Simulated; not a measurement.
# N16Zr12, r2SCAN: a self-consistent calculation at fixed positions

Program: an electronic-structure code (development build), plane waves with its own PAW datasets. The cell is a slab in vacuum. It was generated, and needn't be a real material.

## Input

Lengths are in Å, energies in eV and positions fractional. Keys for the starting density, mixing and convergence are left out.

```yaml
crystal:
  lattice:
    - [9.257593, 0.0, 0.0]
    - [0.250703, -6.104139, 0.0]
    - [0.0, 0.0, 22.13056348]
  atoms:
    - { symbol: "N", position: [0.350203, 0.203641, 0.46745866] }
    - { symbol: "N", position: [0.839966, 0.498135, 0.5802382] }
    - { symbol: "N", position: [0.294062, 0.731213, 0.41168722] }
    - { symbol: "N", position: [0.778092, 0.012067, 0.53936027] }
    - { symbol: "N", position: [0.968238, 0.565765, 0.39718024] }
    - { symbol: "N", position: [0.475757, 0.857512, 0.52260831] }
    - { symbol: "N", position: [0.525194, 0.865402, 0.39073288] }
    - { symbol: "N", position: [0.029159, 0.181931, 0.50620951] }
    - { symbol: "N", position: [0.779213, 0.221497, 0.41533971] }
    - { symbol: "N", position: [0.270686, 0.523362, 0.53991994] }
    - { symbol: "N", position: [0.091811, 0.043661, 0.40325142] }
    - { symbol: "N", position: [0.593631, 0.34082, 0.52312598] }
    - { symbol: "N", position: [0.53207, 0.391191, 0.38408421] }
    - { symbol: "N", position: [0.038661, 0.696824, 0.51116539] }
    - { symbol: "N", position: [0.719399, 0.710214, 0.46303426] }
    - { symbol: "N", position: [0.220886, 0.01393, 0.58432496] }
    - { symbol: Zr, position: [0.458565, 0.58328, 0.46487028] }
    - { symbol: Zr, position: [0.97657, 0.872556, 0.58372848] }
    - { symbol: Zr, position: [0.591127, 0.100148, 0.4612897] }
    - { symbol: Zr, position: [0.101624, 0.372923, 0.58187693] }
    - { symbol: Zr, position: [0.831492, 0.407192, 0.49942682] }
    - { symbol: Zr, position: [0.343403, 0.722172, 0.61239157] }
    - { symbol: Zr, position: [0.22409, 0.90829, 0.49262284] }
    - { symbol: Zr, position: [0.712281, 0.206921, 0.61591579] }
    - { symbol: Zr, position: [0.911352, 0.93522, 0.45037193] }
    - { symbol: Zr, position: [0.410486, 0.212525, 0.56211439] }
    - { symbol: Zr, position: [0.150048, 0.428106, 0.44626274] }
    - { symbol: Zr, position: [0.649679, 0.707352, 0.56401139] }
kpoints:
  mp_grid: { grid: [2, 3, 1], shift: [0.5, 0.5, 0.0] }
magnetization:
  spin_polarized: false
scf:
  occupations: { method: fermi_dirac }
  lower_state_search: "off"
hamiltonian:
  pseudopotentials: { kind: paw }
  xc: r2scan
efield:
  axis: 3
  dipole_correction: true
basis:
  ecutwfc: 500
```

## Result

- Free energy: -56503.3508 eV per cell, -2017.9768 eV per atom (its zero depends on the PAW datasets)
- Energy extrapolated to zero smearing: -56503.0215 eV per cell
- Valence electrons: 224
- k-points at the start of the run: 3
- Spin: not polarised

Electrons near each atom are the smooth valence density's integral over a sphere (radii in Å: N 1.02, Zr 1.40). The spheres may overlap, only waves up to 11 Å⁻¹ are summed, and the values aren't ionic charges.

| Atom | Electrons |
|---|---|
| N 1 | 4.90 |
| N 2 | 5.08 |
| N 3 | 4.66 |
| N 4 | 4.95 |
| N 5 | 4.46 |
| N 6 | 5.08 |
| N 7 | 4.31 |
| N 8 | 4.97 |
| N 9 | 4.67 |
| N 10 | 5.02 |
| N 11 | 4.53 |
| N 12 | 5.13 |
| N 13 | 4.30 |
| N 14 | 5.02 |
| N 15 | 4.75 |
| N 16 | 4.98 |
| Zr 17 | 10.39 |
| Zr 18 | 10.22 |
| Zr 19 | 10.43 |
| Zr 20 | 10.21 |
| Zr 21 | 10.63 |
| Zr 22 | 10.08 |
| Zr 23 | 10.37 |
| Zr 24 | 10.03 |
| Zr 25 | 10.25 |
| Zr 26 | 10.43 |
| Zr 27 | 10.05 |
| Zr 28 | 10.39 |

Long-wave Fourier components of the smooth valence density, as its integral over the cell times exp(-iG·r), in electrons:

| h k l | d, Å | Re | Im |
|---|---|---|---|
| 0 0 1 | 22.131 | -201 | 12.3 |
| 0 0 2 | 11.065 | 141 | -18.0 |
| 1 0 0 | 9.250 | -2.30 | -1.34 |
| 1 0 1 | 8.534 | 1.44 | 1.93 |
| 1 0 -1 | 8.534 | 1.44 | 0.81 |
| 0 0 3 | 7.377 | -68.9 | 15.1 |
| 1 0 2 | 7.097 | 0.12 | -2.23 |
| 1 0 -2 | 7.097 | 0.26 | -0.26 |
| 0 1 0 | 6.104 | 1.21 | -0.16 |
| 0 1 1 | 5.884 | -0.71 | 0.98 |
| 0 1 -1 | 5.884 | -1.67 | -0.35 |
| 1 0 3 | 5.767 | -0.49 | 1.62 |
| 1 0 -3 | 5.767 | -0.74 | -0.49 |
| 0 0 4 | 5.533 | 9.46 | -6.15 |

This state isn't known to be the ground state.
